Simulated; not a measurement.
# N2Bi2Ca6, PBE: a self-consistent calculation at fixed positions

Program: an electronic-structure code (development build), plane waves with its own PAW datasets. The cell is strained, with displaced atoms. It was generated, and needn't be a real material.

## Input

Lengths are in Å, energies in eV and positions fractional. Keys for the starting density, mixing and convergence are left out.

```yaml
crystal:
  lattice:
    - [4.818695, -0.213647, -4.75756]
    - [-0.133889, 5.014096, 0.079758]
    - [4.709548, -0.054132, 4.648413]
  atoms:
    - { symbol: "N", position: [0.993199, 0.480394, 0.487048], spin: 0.1 }
    - { symbol: "N", position: [0.507253, 0.506599, 0.027598], spin: 0.1 }
    - { symbol: Bi, position: [0.984095, 0.016581, 0.977043], spin: 0.1 }
    - { symbol: Bi, position: [0.483382, 0.00577, 0.489149], spin: 0.1 }
    - { symbol: Ca, position: [0.225239, 0.467194, 0.760842], spin: 0.1 }
    - { symbol: Ca, position: [0.760399, 0.496276, 0.27294], spin: 0.1 }
    - { symbol: Ca, position: [0.991739, 0.004912, 0.491184], spin: 0.1 }
    - { symbol: Ca, position: [0.509994, 0.957639, 0.992378], spin: 0.1 }
    - { symbol: Ca, position: [0.267255, 0.459361, 0.259415], spin: 0.1 }
    - { symbol: Ca, position: [0.739872, 0.467179, 0.754695], spin: 0.1 }
kpoints:
  mp_grid: { grid: [3, 4, 3], shift: [0.5, 0.5, 0.5] }
magnetization:
  spin_polarized: true
scf:
  occupations: { method: fermi_dirac, width: 0.0967 }
hamiltonian:
  pseudopotentials: { kind: paw }
  xc: pbe
basis:
  ecutwfc: 420
total_charge: 1.0
```

## Result

- Free energy: -36480.3512 eV per cell, -3648.0351 eV per atom (its zero depends on the PAW datasets)
- Energy extrapolated to zero smearing: -36480.2990 eV per cell
- Valence electrons: 99
- k-points at the start of the run: 18
- Spin: collinear, with every site's spin moment under 0.01 μB

Electrons near each atom are the smooth valence density's integral over a sphere (radii in Å: N 1.02, Bi 1.40, Ca 1.40). The spheres may overlap, only waves up to 11 Å⁻¹ are summed, and the values aren't ionic charges.

| Atom | Electrons |
|---|---|
| N 1 | 4.77 |
| N 2 | 4.73 |
| Bi 3 | 12.99 |
| Bi 4 | 12.98 |
| Ca 5 | 8.52 |
| Ca 6 | 8.70 |
| Ca 7 | 8.52 |
| Ca 8 | 8.55 |
| Ca 9 | 8.64 |
| Ca 10 | 8.56 |

Long-wave Fourier components of the smooth valence density, as its integral over the cell times exp(-iG·r), in electrons:

| h k l | d, Å | Re | Im |
|---|---|---|---|
| 1 0 0 | 6.761 | 0.43 | 1.49 |
| 0 0 1 | 6.616 | -1.05 | -0.26 |
| 0 1 0 | 5.006 | -0.98 | -5.57 |
| 1 0 1 | 4.758 | -1.79 | 4.60 |
| 1 0 -1 | 4.700 | -1.18 | -1.57 |
| 1 -1 0 | 4.147 | 1.48 | 3.48 |
| 0 1 -1 | 4.022 | -0.55 | 0.18 |
| 0 1 1 | 3.963 | 1.33 | 3.89 |
| 1 1 0 | 3.910 | -1.68 | -3.34 |
| 1 -1 1 | 3.546 | 13.2 | 3.83 |
| 1 -1 -1 | 3.483 | 14.5 | 6.45 |
| 2 0 0 | 3.381 | 13.5 | 2.94 |
| 1 1 -1 | 3.373 | 13.1 | -1.29 |
| 1 1 1 | 3.359 | 13.3 | 1.76 |

This state isn't known to be the ground state.
